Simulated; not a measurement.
# Cu4As4S4, BLYP: a self-consistent calculation at fixed positions

Program: an electronic-structure code (development build), plane waves with its own PAW datasets. The cell is strained, with displaced atoms. It was generated, and needn't be a real material.

## Input

Lengths are in Å, energies in eV and positions fractional. Keys for the starting density, mixing and convergence are left out.

```yaml
crystal:
  lattice:
    - [11.250496, -0.024722, -0.018313]
    - [-0.008177, 3.713807, -0.004827]
    - [-0.008801, -0.007014, 5.39579]
  atoms:
    - { symbol: Cu, position: [0.173668, 0.256423, 0.06145] }
    - { symbol: Cu, position: [0.325864, 0.741098, 0.557424] }
    - { symbol: Cu, position: [0.67502, 0.248325, 0.435839] }
    - { symbol: Cu, position: [0.824503, 0.752202, 0.933608] }
    - { symbol: As, position: [0.013271, 0.248434, 0.357036] }
    - { symbol: As, position: [0.482579, 0.763946, 0.853286] }
    - { symbol: As, position: [0.516091, 0.255165, 0.149499] }
    - { symbol: As, position: [0.991033, 0.742216, 0.647338] }
    - { symbol: S, position: [0.164588, 0.751993, 0.818704] }
    - { symbol: S, position: [0.333068, 0.247142, 0.321281] }
    - { symbol: S, position: [0.664016, 0.756669, 0.680311] }
    - { symbol: S, position: [0.832862, 0.25072, 0.178926] }
kpoints:
  mp_grid: { grid: [2, 5, 4], shift: [0.5, 0.5, 0.0] }
magnetization:
  spin_polarized: false
scf:
  occupations: { method: fermi_dirac }
  lower_state_search: "off"
hamiltonian:
  pseudopotentials: { kind: paw }
  xc: blyp
basis:
  ecutwfc: 420
```

## Result

- Free energy: -49631.8839 eV per cell, -4135.9903 eV per atom (its zero depends on the PAW datasets)
- Energy extrapolated to zero smearing: -49631.8794 eV per cell
- Valence electrons: 160
- k-points at the start of the run: 20
- Spin: not polarised

Electrons near each atom are the smooth valence density's integral over a sphere (radii in Å: Cu 1.40, As 1.40, S 1.32). The spheres may overlap, only waves up to 11 Å⁻¹ are summed, and the values aren't ionic charges.

| Atom | Electrons |
|---|---|
| Cu 1 | 18.86 |
| Cu 2 | 18.90 |
| Cu 3 | 18.90 |
| Cu 4 | 18.85 |
| As 5 | 14.27 |
| As 6 | 14.23 |
| As 7 | 14.22 |
| As 8 | 14.35 |
| S 9 | 5.60 |
| S 10 | 5.55 |
| S 11 | 5.55 |
| S 12 | 5.54 |

Long-wave Fourier components of the smooth valence density, as its integral over the cell times exp(-iG·r), in electrons:

| h k l | d, Å | Re | Im |
|---|---|---|---|
| 1 0 0 | 11.250 | 0.06 | -0.37 |
| 2 0 0 | 5.625 | 1.43 | -0.76 |
| 0 0 1 | 5.396 | -0.67 | -0.06 |
| 1 0 -1 | 4.871 | 2.07 | -0.42 |
| 1 0 1 | 4.859 | 2.46 | 1.15 |
| 2 0 -1 | 3.900 | 14.5 | -0.41 |
| 2 0 1 | 3.888 | -15.2 | 0.25 |
| 3 0 0 | 3.750 | 0.62 | -1.95 |
| 0 1 0 | 3.714 | -0.72 | -0.06 |
| 1 -1 0 | 3.531 | -1.74 | 1.68 |
| 1 1 0 | 3.522 | -0.23 | 1.34 |
| 2 -1 0 | 3.106 | 46.2 | -0.09 |
| 2 1 0 | 3.093 | -44.8 | -0.03 |
| 3 0 -1 | 3.084 | -84.3 | 0.46 |

This state isn't known to be the ground state.
